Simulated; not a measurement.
# As4, r2SCAN with spin-orbit coupling: a self-consistent calculation at fixed positions

Program: an electronic-structure code (development build), plane waves with its own PAW datasets. The cell is strained, with displaced atoms. It was generated, and needn't be a real material.

## Input

Lengths are in Å, energies in eV and positions fractional. Keys for the starting density, mixing and convergence are left out.

```yaml
crystal:
  lattice:
    - [5.676148, 3.239481, 0.023458]
    - [-1.90469, 3.261375, -0.006718]
    - [-1.88438, 1.091655, 3.483068]
  atoms:
    - { symbol: As, position: [0.132179, 0.63351, 0.715888] }
    - { symbol: As, position: [0.6147, 0.182166, 0.666921] }
    - { symbol: As, position: [0.37786, 0.893919, 0.335635] }
    - { symbol: As, position: [0.891393, 0.28495, 0.361553] }
kpoints:
  mp_grid: { grid: [3, 5, 5], shift: [0.0, 0.5, 0.0] }
magnetization:
  noncollinear: true
  spin_orbit: true
scf:
  occupations: { method: gaussian, width: 0.1857 }
hamiltonian:
  pseudopotentials: { kind: paw_fr }
  xc: r2scan
basis:
  ecutwfc: 500
```

## Result

- Free energy: -19445.8556 eV per cell, -4861.4639 eV per atom (its zero depends on the PAW datasets)
- Energy extrapolated to zero smearing: -19445.8502 eV per cell
- Valence electrons: 60
- k-points at the start of the run: 38
- Spin: spinor wavefunctions, with every site's spin moment under 0.01 μB

Electrons near each atom are the smooth valence density's integral over a sphere (radii in Å: As 1.40). The spheres may overlap, only waves up to 11 Å⁻¹ are summed, and the values aren't ionic charges.

| Atom | Electrons |
|---|---|
| As 1 | 14.05 |
| As 2 | 14.11 |
| As 3 | 14.09 |
| As 4 | 14.04 |

Long-wave Fourier components of the smooth valence density, as its integral over the cell times exp(-iG·r), in electrons:

| h k l | d, Å | Re | Im |
|---|---|---|---|
| 1 0 0 | 6.251 | -0.28 | -1.89 |
| 1 0 -1 | 3.515 | 0.72 | -2.79 |
| 0 0 1 | 3.490 | -20.3 | 2.40 |
| 0 1 0 | 3.326 | 3.34 | -5.58 |
| 0 1 1 | 3.317 | -5.07 | -2.04 |
| 1 -1 -1 | 3.128 | 9.54 | 1.77 |
| 2 0 0 | 3.126 | 2.88 | -0.10 |
| 1 1 0 | 3.108 | 7.15 | 0.68 |
| 1 -1 0 | 2.790 | -35.3 | 0.95 |
| 1 1 1 | 2.765 | -35.3 | 4.93 |
| 2 0 -1 | 2.763 | -34.5 | -2.59 |
| 1 0 1 | 2.728 | 1.25 | -1.78 |
| 2 -1 -1 | 2.464 | -1.74 | -6.68 |
| 2 1 0 | 2.441 | 2.32 | 4.00 |

This state isn't known to be the ground state.
